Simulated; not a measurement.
# Ge6Co6Ru, PBE: a self-consistent calculation at fixed positions

Program: an electronic-structure code (development build), plane waves with its own PAW datasets. The cell is a known structure type with other elements put in, then strained and with its atoms displaced. It was generated, and needn't be a real material.

## Input

Lengths are in Å, energies in eV and positions fractional. Keys for the starting density, mixing and convergence are left out.

```yaml
crystal:
  lattice:
    - [5.009322, -0.096502, -0.000751]
    - [-2.588234, 4.628149, -0.082712]
    - [-0.001148, -0.146527, 7.820345]
  atoms:
    - { symbol: Ge, position: [0.330393, 0.666188, 0.012858] }
    - { symbol: Ge, position: [0.64286, 0.321631, 0.007525] }
    - { symbol: Co, position: [0.986016, 0.510252, 0.257257] }
    - { symbol: Co, position: [0.496178, 0.994026, 0.238703] }
    - { symbol: Co, position: [0.545766, 0.516684, 0.227457] }
    - { symbol: Co, position: [0.477124, 0.954499, 0.708434] }
    - { symbol: Co, position: [0.963392, 0.468401, 0.74486] }
    - { symbol: Co, position: [0.542339, 0.535886, 0.725334] }
    - { symbol: Ge, position: [0.996441, 0.004187, 0.35409] }
    - { symbol: Ge, position: [0.957676, 0.987666, 0.66931] }
    - { symbol: Ru, position: [0.013677, 0.996772, 0.984792] }
    - { symbol: Ge, position: [0.331207, 0.642529, 0.512496] }
    - { symbol: Ge, position: [0.615519, 0.334136, 0.517254] }
kpoints:
  mp_grid: { grid: [4, 4, 3], shift: [0.0, 0.0, 0.5] }
magnetization:
  spin_polarized: false
scf:
  occupations: { method: fermi_dirac }
  lower_state_search: "off"
hamiltonian:
  pseudopotentials: { kind: paw }
  xc: pbe
basis:
  ecutwfc: 420
```

## Result

- Free energy: -62403.6020 eV per cell, -4800.2771 eV per atom (its zero depends on the PAW datasets)
- Energy extrapolated to zero smearing: -62403.3926 eV per cell
- Valence electrons: 202
- k-points at the start of the run: 26
- Spin: not polarised

Electrons near each atom are the smooth valence density's integral over a sphere (radii in Å: Ge 1.40, Co 1.39, Ru 1.40). The spheres may overlap, only waves up to 11 Å⁻¹ are summed, and the values aren't ionic charges.

| Atom | Electrons |
|---|---|
| Ge 1 | 13.12 |
| Ge 2 | 13.27 |
| Co 3 | 16.96 |
| Co 4 | 16.90 |
| Co 5 | 17.11 |
| Co 6 | 17.22 |
| Co 7 | 17.00 |
| Co 8 | 17.44 |
| Ge 9 | 12.92 |
| Ge 10 | 13.28 |
| Ru 11 | 14.89 |
| Ge 12 | 13.61 |
| Ge 13 | 13.55 |

Long-wave Fourier components of the smooth valence density, as its integral over the cell times exp(-iG·r), in electrons:

| h k l | d, Å | Re | Im |
|---|---|---|---|
| 0 0 1 | 7.816 | -4.08 | 2.71 |
| 0 1 0 | 4.575 | -17.5 | 7.13 |
| 1 -1 0 | 4.463 | -11.5 | -3.42 |
| 1 0 0 | 4.324 | -20.3 | 8.92 |
| 0 1 -1 | 4.013 | 2.22 | -1.90 |
| 0 0 2 | 3.908 | -35.2 | -20.5 |
| 1 -1 1 | 3.904 | -6.90 | -0.59 |
| 0 1 1 | 3.886 | -1.14 | 0.30 |
| 1 -1 -1 | 3.848 | 5.12 | -5.75 |
| 1 0 -1 | 3.814 | 5.56 | -2.24 |
| 1 0 1 | 3.755 | 0.13 | 0.38 |
| 0 1 -2 | 3.027 | 4.36 | -12.5 |
| 1 -1 2 | 2.965 | 13.2 | 5.90 |
| 1 0 -2 | 2.927 | -1.27 | -35.9 |

This state isn't known to be the ground state.
